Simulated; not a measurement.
# Fe4C4O12, PBE: a self-consistent calculation at fixed positions

Program: an electronic-structure code (development build), plane waves with its own PAW datasets. The cell matches entry 9015075 of the Crystallography Open Database, at 1.042 times its volume per atom.

## Input

Lengths are in Å, energies in eV and positions fractional. Keys for the starting density, mixing and convergence are left out.

```yaml
crystal:
  lattice:
    - [4.61105921, 2.66218713, 9.38839232]
    - [-2.3055296, 1.33109356, 4.69419616]
    - [0.0, -2.66219727, 4.69419616]
  atoms:
    - { symbol: Fe, position: [0.0, 0.0, 0.0] }
    - { symbol: Fe, position: [0.5, 0.0, 0.0] }
    - { symbol: Fe, position: [0.25, 0.5, 0.5] }
    - { symbol: Fe, position: [0.75, 0.5, 0.5] }
    - { symbol: C, position: [0.125, 0.25, 0.25] }
    - { symbol: C, position: [0.625, 0.25, 0.25] }
    - { symbol: C, position: [0.375, 0.75, 0.75] }
    - { symbol: C, position: [0.875, 0.75, 0.75] }
    - { symbol: O, position: [0.26435, 0.9713, 0.25] }
    - { symbol: O, position: [0.76435, 0.9713, 0.25] }
    - { symbol: O, position: [0.125, 0.5287, 0.9713] }
    - { symbol: O, position: [0.625, 0.5287, 0.9713] }
    - { symbol: O, position: [0.48565, 0.25, 0.5287] }
    - { symbol: O, position: [0.98565, 0.25, 0.5287] }
    - { symbol: O, position: [0.23565, 0.0287, 0.75] }
    - { symbol: O, position: [0.73565, 0.0287, 0.75] }
    - { symbol: O, position: [0.375, 0.4713, 0.0287] }
    - { symbol: O, position: [0.875, 0.4713, 0.0287] }
    - { symbol: O, position: [0.01435, 0.75, 0.4713] }
    - { symbol: O, position: [0.51435, 0.75, 0.4713] }
kpoints:
  mp_grid: { grid: [3, 5, 5], shift: [0.5, 0.0, 0.0] }
magnetization:
  spin_polarized: true
scf:
  occupations: { method: fermi_dirac, width: 0.0297 }
hamiltonian:
  pseudopotentials: { kind: paw }
  xc: pbe
basis:
  ecutwfc: 420
```

## Result

- Free energy: -25727.3008 eV per cell, -1286.3650 eV per atom (its zero depends on the PAW datasets)
- Energy extrapolated to zero smearing: -25727.2925 eV per cell
- Valence electrons: 152
- k-points at the start of the run: 38 (the crystal's symmetry wasn't imposed)
- Spin: collinear
- Total spin moment of the cell: about 0.0 μB

Electrons near each atom are the smooth valence density's integral over a sphere (radii in Å: Fe 1.40, C 1.06, O 0.95). The spheres may overlap, only waves up to 11 Å⁻¹ are summed, and the values aren't ionic charges. The spin moments are the program's own, from other spheres that don't overlap.

| Atom | Electrons | Spin moment, μB |
|---|---|---|
| Fe 1 | 15.78 | -3.23 |
| Fe 2 | 15.78 | -3.23 |
| Fe 3 | 15.78 | 3.23 |
| Fe 4 | 15.78 | 3.23 |
| C 5 | 5.99 | 0.00 |
| C 6 | 5.99 | 0.00 |
| C 7 | 5.99 | 0.00 |
| C 8 | 5.99 | 0.00 |
| O 9 | 6.02 | 0.00 |
| O 10 | 6.02 | 0.00 |
| O 11 | 6.02 | -0.01 |
| O 12 | 6.02 | -0.01 |
| O 13 | 6.02 | 0.01 |
| O 14 | 6.02 | 0.01 |
| O 15 | 6.02 | 0.00 |
| O 16 | 6.02 | 0.00 |
| O 17 | 6.02 | -0.01 |
| O 18 | 6.02 | -0.01 |
| O 19 | 6.02 | 0.01 |
| O 20 | 6.02 | 0.01 |

Long-wave Fourier components of the smooth valence density, as its integral over the cell times exp(-iG·r), in electrons:

| h k l | d, Å | Re | Im |
|---|---|---|---|
| 2 0 0 | 3.842 | -0.06 | 0.00 |
| 0 1 0 | 3.842 | 0.06 | 0.00 |
| 0 1 1 | 3.474 | 27.0 | 0.00 |
| 2 0 1 | 3.474 | 27.0 | 0.00 |
| 2 1 0 | 3.474 | 27.2 | 0.00 |
| 2 1 2 | 2.641 | 59.2 | 0.00 |
| 4 1 1 | 2.641 | 59.6 | 0.00 |
| 2 2 1 | 2.641 | 59.6 | 0.00 |
| 4 2 2 | 2.347 | -10.9 | 0.00 |
| 2 -1 0 | 2.305 | 24.9 | 0.00 |
| 2 0 -1 | 2.305 | 25.1 | 0.00 |
| 0 1 -1 | 2.305 | 25.1 | 0.00 |
| 2 2 2 | 2.302 | 0.09 | 0.00 |
| 4 1 2 | 2.302 | -0.10 | 0.00 |

This state isn't known to be the ground state.
